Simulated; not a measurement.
# LiRhSn2, a composed functional: a self-consistent calculation at fixed positions

Program: an electronic-structure code (development build), plane waves with its own PAW datasets. The cell is a known structure type with other elements put in, then strained and with its atoms displaced. It was generated, and needn't be a real material.

## Input

Lengths are in Å, energies in eV and positions fractional. Keys for the starting density, mixing and convergence are left out.

```yaml
crystal:
  lattice:
    - [-0.026661, 3.308562, 3.278378]
    - [3.224462, 0.004173, 3.247545]
    - [3.232238, 3.285504, -0.003603]
  atoms:
    - { symbol: Li, position: [0.01147, 0.930584, 0.996208] }
    - { symbol: Rh, position: [0.476281, 0.54412, 0.477034] }
    - { symbol: Sn, position: [0.288116, 0.275521, 0.225924] }
    - { symbol: Sn, position: [0.766116, 0.732281, 0.733534] }
kpoints:
  mp_grid: { grid: [5, 5, 5], shift: [0.0, 0.5, 0.5] }
magnetization:
  spin_polarized: false
scf:
  occupations: { method: gaussian, width: 0.0898 }
  lower_state_search: "off"
hamiltonian:
  pseudopotentials: { kind: paw }
  xc: { exchange: { rpbe: 0.2, pbe: 0.8 }, correlation: pbe }
basis:
  ecutwfc: 420
```

## Result

- Free energy: -18662.1848 eV per cell, -4665.5462 eV per atom (its zero depends on the PAW datasets)
- Energy extrapolated to zero smearing: -18662.1820 eV per cell
- Valence electrons: 48
- k-points at the start of the run: 63
- Spin: not polarised

Electrons near each atom are the smooth valence density's integral over a sphere (radii in Å: Li 1.40, Rh 1.40, Sn 1.40). The spheres may overlap, only waves up to 11 Å⁻¹ are summed, and the values aren't ionic charges.

| Atom | Electrons |
|---|---|
| Li 1 | 2.98 |
| Rh 2 | 16.33 |
| Sn 3 | 12.37 |
| Sn 4 | 12.35 |

Long-wave Fourier components of the smooth valence density, as its integral over the cell times exp(-iG·r), in electrons:

| h k l | d, Å | Re | Im |
|---|---|---|---|
| 1 0 0 | 3.803 | -11.8 | -1.84 |
| 0 0 1 | 3.768 | -9.96 | -1.72 |
| 1 1 1 | 3.762 | -7.25 | 0.38 |
| 0 1 0 | 3.756 | -12.9 | 4.46 |
| 1 0 1 | 3.295 | -4.54 | 4.00 |
| 1 1 0 | 3.264 | -3.58 | 2.57 |
| 0 1 1 | 3.241 | -4.13 | -2.41 |
| 2 1 1 | 2.329 | 21.4 | -1.01 |
| 1 -1 0 | 2.317 | 21.2 | 0.79 |
| 1 0 -1 | 2.312 | 21.6 | -3.75 |
| 0 1 -1 | 2.309 | 21.0 | -4.54 |
| 1 1 2 | 2.304 | 21.7 | 2.67 |
| 1 2 1 | 2.288 | 20.4 | -1.97 |
| 2 0 1 | 1.992 | -3.31 | -3.27 |

This state isn't known to be the ground state.
